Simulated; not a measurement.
# ZnBa, a composed functional: a self-consistent calculation at fixed positions

Program: an electronic-structure code (development build), plane waves with its own PAW datasets. The cell is a known structure type with other elements put in, at an estimated volume. It was generated, and needn't be a real material.

## Input

Lengths are in Å, energies in eV and positions fractional. Keys for the starting density, mixing and convergence are left out.

```yaml
crystal:
  lattice:
    - [3.755155, 0.0, 0.0]
    - [0.0, 3.755155, 0.0]
    - [0.0, 0.0, 3.755155]
  atoms:
    - { symbol: Zn, position: [0.5, 0.5, 0.5] }
    - { symbol: Ba, position: [0.0, 0.0, 0.0] }
kpoints:
  mp_grid: { grid: [5, 5, 5], shift: [0.0, 0.0, 0.0] }
magnetization:
  spin_polarized: false
scf:
  occupations: { method: tetrahedron }
  lower_state_search: "off"
hamiltonian:
  pseudopotentials: { kind: paw }
  xc: { exchange: { pbe: 0.1, rpbe: 0.9 }, correlation: vwn5 }
basis:
  ecutwfc: 420
```

## Result

- Free energy: -9380.1628 eV per cell, -4690.0814 eV per atom (its zero depends on the PAW datasets)
- Valence electrons: 22
- k-points at the start of the run: 10
- Spin: not polarised

Electrons near each atom are the smooth valence density's integral over a sphere (radii in Å: Zn 1.40, Ba 1.40). The spheres may overlap, only waves up to 11 Å⁻¹ are summed, and the values aren't ionic charges.

| Atom | Electrons |
|---|---|
| Zn 1 | 11.27 |
| Ba 2 | 7.52 |

Long-wave Fourier components of the smooth valence density, as its integral over the cell times exp(-iG·r), in electrons:

| h k l | d, Å | Re | Im |
|---|---|---|---|
| 0 0 1 | 3.755 | -4.65 | 0.00 |
| 0 1 0 | 3.755 | -4.65 | 0.00 |
| 1 0 0 | 3.755 | -4.65 | 0.00 |
| 0 1 1 | 2.655 | 10.5 | 0.00 |
| 0 1 -1 | 2.655 | 10.5 | 0.00 |
| 1 0 1 | 2.655 | 10.5 | 0.00 |
| 1 0 -1 | 2.655 | 10.5 | 0.00 |
| 1 1 0 | 2.655 | 10.5 | 0.00 |
| 1 -1 0 | 2.655 | 10.5 | 0.00 |
| 1 1 1 | 2.168 | -5.26 | 0.00 |
| 1 1 -1 | 2.168 | -5.26 | 0.00 |
| 1 -1 1 | 2.168 | -5.26 | 0.00 |
| 1 -1 -1 | 2.168 | -5.26 | 0.00 |
| 0 0 2 | 1.878 | 6.64 | 0.00 |

This state isn't known to be the ground state.
